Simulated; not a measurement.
# Os8Zr4O, r2SCAN: a self-consistent calculation at fixed positions

Program: an electronic-structure code (development build), plane waves with its own PAW datasets. The cell is a crystal's, with a point defect. It was generated, and needn't be a real material.

## Input

Lengths are in Å, energies in eV and positions fractional. Keys for the starting density, mixing and convergence are left out.

```yaml
crystal:
  lattice:
    - [5.292434, -0.010982, -0.00543]
    - [-2.655727, 4.617729, 0.000753]
    - [-0.008922, -0.003723, 8.686196]
  atoms:
    - { symbol: Os, position: [0.818111, 0.662325, 0.262556] }
    - { symbol: Os, position: [0.186792, 0.86875, 0.720838] }
    - { symbol: Os, position: [0.343311, 0.151343, 0.234885] }
    - { symbol: Os, position: [0.157396, 0.343883, 0.760015] }
    - { symbol: Os, position: [0.818949, 0.140371, 0.25477] }
    - { symbol: Os, position: [0.635382, 0.81129, 0.747152] }
    - { symbol: Zr, position: [0.301833, 0.683339, 0.077318] }
    - { symbol: Zr, position: [0.662811, 0.329187, 0.554147] }
    - { symbol: Zr, position: [0.343127, 0.700834, 0.403061] }
    - { symbol: Zr, position: [0.686314, 0.390021, 0.933568] }
    - { symbol: Os, position: [0.985558, 0.988127, 0.008338] }
    - { symbol: Os, position: [0.968926, 0.991886, 0.506254] }
    - { symbol: O, position: [0.350199, 0.650902, 0.851138] }
kpoints:
  mp_grid: { grid: [4, 4, 2], shift: [0.5, 0.0, 0.0] }
magnetization:
  spin_polarized: false
scf:
  occupations: { method: fermi_dirac }
  lower_state_search: "off"
hamiltonian:
  pseudopotentials: { kind: paw }
  xc: r2scan
basis:
  ecutwfc: 500
```

## Result

- Free energy: -108525.7553 eV per cell, -8348.1350 eV per atom (its zero depends on the PAW datasets)
- Energy extrapolated to zero smearing: -108525.5722 eV per cell
- Valence electrons: 182
- k-points at the start of the run: 16
- Spin: not polarised

Electrons near each atom are the smooth valence density's integral over a sphere (radii in Å: Os 1.40, Zr 1.40, O 0.95). The spheres may overlap, only waves up to 11 Å⁻¹ are summed, and the values aren't ionic charges.

| Atom | Electrons |
|---|---|
| Os 1 | 15.12 |
| Os 2 | 15.20 |
| Os 3 | 15.10 |
| Os 4 | 16.03 |
| Os 5 | 15.15 |
| Os 6 | 16.28 |
| Zr 7 | 10.29 |
| Zr 8 | 9.92 |
| Zr 9 | 10.09 |
| Zr 10 | 9.98 |
| Os 11 | 15.00 |
| Os 12 | 15.11 |
| O 13 | 6.67 |

Long-wave Fourier components of the smooth valence density, as its integral over the cell times exp(-iG·r), in electrons:

| h k l | d, Å | Re | Im |
|---|---|---|---|
| 0 0 1 | 8.686 | 1.51 | 0.91 |
| 0 1 0 | 4.612 | 19.9 | 9.95 |
| 1 -1 0 | 4.599 | 15.9 | 4.15 |
| 1 0 0 | 4.582 | 13.2 | -0.89 |
| 0 0 2 | 4.343 | -29.0 | 1.47 |
| 0 1 -1 | 4.075 | 3.49 | 6.70 |
| 0 1 1 | 4.072 | -14.8 | -4.62 |
| 1 -1 -1 | 4.067 | 14.0 | 0.85 |
| 1 -1 1 | 4.062 | -12.1 | 3.69 |
| 1 0 -1 | 4.057 | -14.1 | -3.83 |
| 1 0 1 | 4.049 | 13.1 | -6.85 |
| 0 1 -2 | 3.163 | 4.37 | 8.19 |
| 0 1 2 | 3.160 | -1.88 | -12.2 |
| 1 -1 -2 | 3.160 | 11.9 | -4.41 |

This state isn't known to be the ground state.
